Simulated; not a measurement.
# Cd2Au2S4Cs, BLYP: a self-consistent calculation at fixed positions

Program: an electronic-structure code (development build), plane waves with its own PAW datasets. The cell is a crystal's, with a point defect. It was generated, and needn't be a real material.

## Input

Lengths are in Å, energies in eV and positions fractional. Keys for the starting density, mixing and convergence are left out.

```yaml
crystal:
  lattice:
    - [6.402369, 0.009494, 0.020424]
    - [3.19105, -6.798982, 0.011571]
    - [-0.018729, 0.001167, -5.858565]
  atoms:
    - { symbol: Cd, position: [0.745928, 0.005503, 0.472426] }
    - { symbol: Cd, position: [0.229258, 0.015076, 0.52202] }
    - { symbol: Au, position: [0.519543, 0.982386, 0.002331] }
    - { symbol: Au, position: [0.01459, 0.96649, 0.988537] }
    - { symbol: S, position: [0.585016, 0.789593, 0.720925] }
    - { symbol: S, position: [0.860758, 0.220256, 0.738381] }
    - { symbol: S, position: [0.39702, 0.198166, 0.283987] }
    - { symbol: S, position: [0.131809, 0.747149, 0.29352] }
    - { symbol: Cs, position: [0.796295, 0.459056, 0.215363] }
kpoints:
  mp_grid: { grid: [3, 3, 3], shift: [0.5, 0.0, 0.5] }
magnetization:
  spin_polarized: false
scf:
  occupations: { method: cold, width: 0.0173 }
  lower_state_search: "off"
hamiltonian:
  pseudopotentials: { kind: paw }
  xc: blyp
basis:
  ecutwfc: 420
```

## Result

- Free energy: -52211.2620 eV per cell, -5801.2513 eV per atom (its zero depends on the PAW datasets)
- Energy extrapolated to zero smearing: -52211.2620 eV per cell
- Valence electrons: 111
- k-points at the start of the run: 14
- Spin: not polarised

Electrons near each atom are the smooth valence density's integral over a sphere (radii in Å: Cd 1.40, Au 1.40, S 1.32, Cs 1.40). The spheres may overlap, only waves up to 11 Å⁻¹ are summed, and the values aren't ionic charges.

| Atom | Electrons |
|---|---|
| Cd 1 | 18.85 |
| Cd 2 | 18.82 |
| Au 3 | 18.21 |
| Au 4 | 17.98 |
| S 5 | 5.59 |
| S 6 | 5.44 |
| S 7 | 5.56 |
| S 8 | 5.31 |
| Cs 9 | 6.70 |

Long-wave Fourier components of the smooth valence density, as its integral over the cell times exp(-iG·r), in electrons:

| h k l | d, Å | Re | Im |
|---|---|---|---|
| 0 1 0 | 6.804 | 67.1 | 1.58 |
| 0 0 1 | 5.859 | -4.09 | -5.74 |
| 1 0 0 | 5.800 | 2.12 | 6.45 |
| 1 1 0 | 5.787 | 0.84 | -3.93 |
| 0 1 -1 | 4.440 | -3.06 | 0.16 |
| 0 1 1 | 4.439 | -5.20 | 11.6 |
| 1 0 -1 | 4.133 | -0.38 | 2.18 |
| 1 1 -1 | 4.129 | -10.2 | -2.25 |
| 1 0 1 | 4.110 | -1.48 | 2.04 |
| 1 1 1 | 4.105 | 8.81 | 2.96 |
| 1 -1 0 | 3.706 | -2.76 | -3.73 |
| 1 2 0 | 3.696 | -2.69 | 6.69 |
| 0 2 0 | 3.402 | 44.9 | 4.52 |
| 2 1 0 | 3.201 | 11.2 | -3.26 |

This state isn't known to be the ground state.
